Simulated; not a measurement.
# Te4Au2Cl2, PBE: a self-consistent calculation at fixed positions

Program: an electronic-structure code (development build), plane waves with its own PAW datasets. The cell is disordered. It was generated, and needn't be a real material.

## Input

Lengths are in Å, energies in eV and positions fractional. Keys for the starting density, mixing and convergence are left out.

```yaml
crystal:
  lattice:
    - [6.319528, 0.487346, 0.805151]
    - [-0.190682, 6.876609, -1.634129]
    - [0.341147, 1.259051, 5.15539]
  atoms:
    - { symbol: Te, position: [0.228913, 0.261578, 0.593942] }
    - { symbol: Te, position: [0.343502, 0.540412, 0.031047] }
    - { symbol: Te, position: [0.240473, 0.801936, 0.54595] }
    - { symbol: Te, position: [0.719463, 0.781887, 0.671939] }
    - { symbol: Au, position: [0.71185, 0.236123, 0.733146] }
    - { symbol: Au, position: [0.79725, 0.476811, 0.210499] }
    - { symbol: Cl, position: [0.97341, 0.858396, 0.074547] }
    - { symbol: Cl, position: [0.358491, 0.024078, 0.057858] }
kpoints:
  mp_grid: { grid: [3, 3, 4], shift: [0.0, 0.5, 0.5] }
magnetization:
  spin_polarized: false
scf:
  occupations: { method: fermi_dirac }
  lower_state_search: "off"
hamiltonian:
  pseudopotentials: { kind: paw }
  xc: pbe
basis:
  ecutwfc: 420
```

## Result

- Free energy: -56374.4974 eV per cell, -7046.8122 eV per atom (its zero depends on the PAW datasets)
- Energy extrapolated to zero smearing: -56374.3985 eV per cell
- Valence electrons: 116
- k-points at the start of the run: 18
- Spin: not polarised

Electrons near each atom are the smooth valence density's integral over a sphere (radii in Å: Te 1.40, Au 1.40, Cl 1.28). The spheres may overlap, only waves up to 11 Å⁻¹ are summed, and the values aren't ionic charges.

| Atom | Electrons |
|---|---|
| Te 1 | 13.80 |
| Te 2 | 13.81 |
| Te 3 | 13.81 |
| Te 4 | 13.79 |
| Au 5 | 17.53 |
| Au 6 | 17.54 |
| Cl 7 | 6.11 |
| Cl 8 | 6.12 |

Long-wave Fourier components of the smooth valence density, as its integral over the cell times exp(-iG·r), in electrons:

| h k l | d, Å | Re | Im |
|---|---|---|---|
| 0 1 0 | 7.069 | -12.9 | 0.85 |
| 1 0 0 | 6.254 | -4.57 | 3.52 |
| 0 0 1 | 5.206 | -4.13 | 15.6 |
| 1 1 0 | 4.726 | 7.37 | -4.89 |
| 1 -1 0 | 4.643 | -4.32 | -9.91 |
| 1 0 1 | 4.474 | -8.47 | -3.49 |
| 0 1 1 | 4.194 | -3.76 | 17.3 |
| 0 1 -1 | 4.191 | -19.1 | -16.7 |
| 1 1 1 | 3.804 | -5.22 | 8.18 |
| 1 -1 1 | 3.758 | -14.0 | 4.00 |
| 1 0 -1 | 3.652 | -0.70 | 12.3 |
| 0 2 0 | 3.535 | -16.4 | 11.2 |
| 1 1 -1 | 3.258 | 21.3 | 5.78 |
| 1 -1 -1 | 3.232 | 13.3 | -1.17 |

This state isn't known to be the ground state.
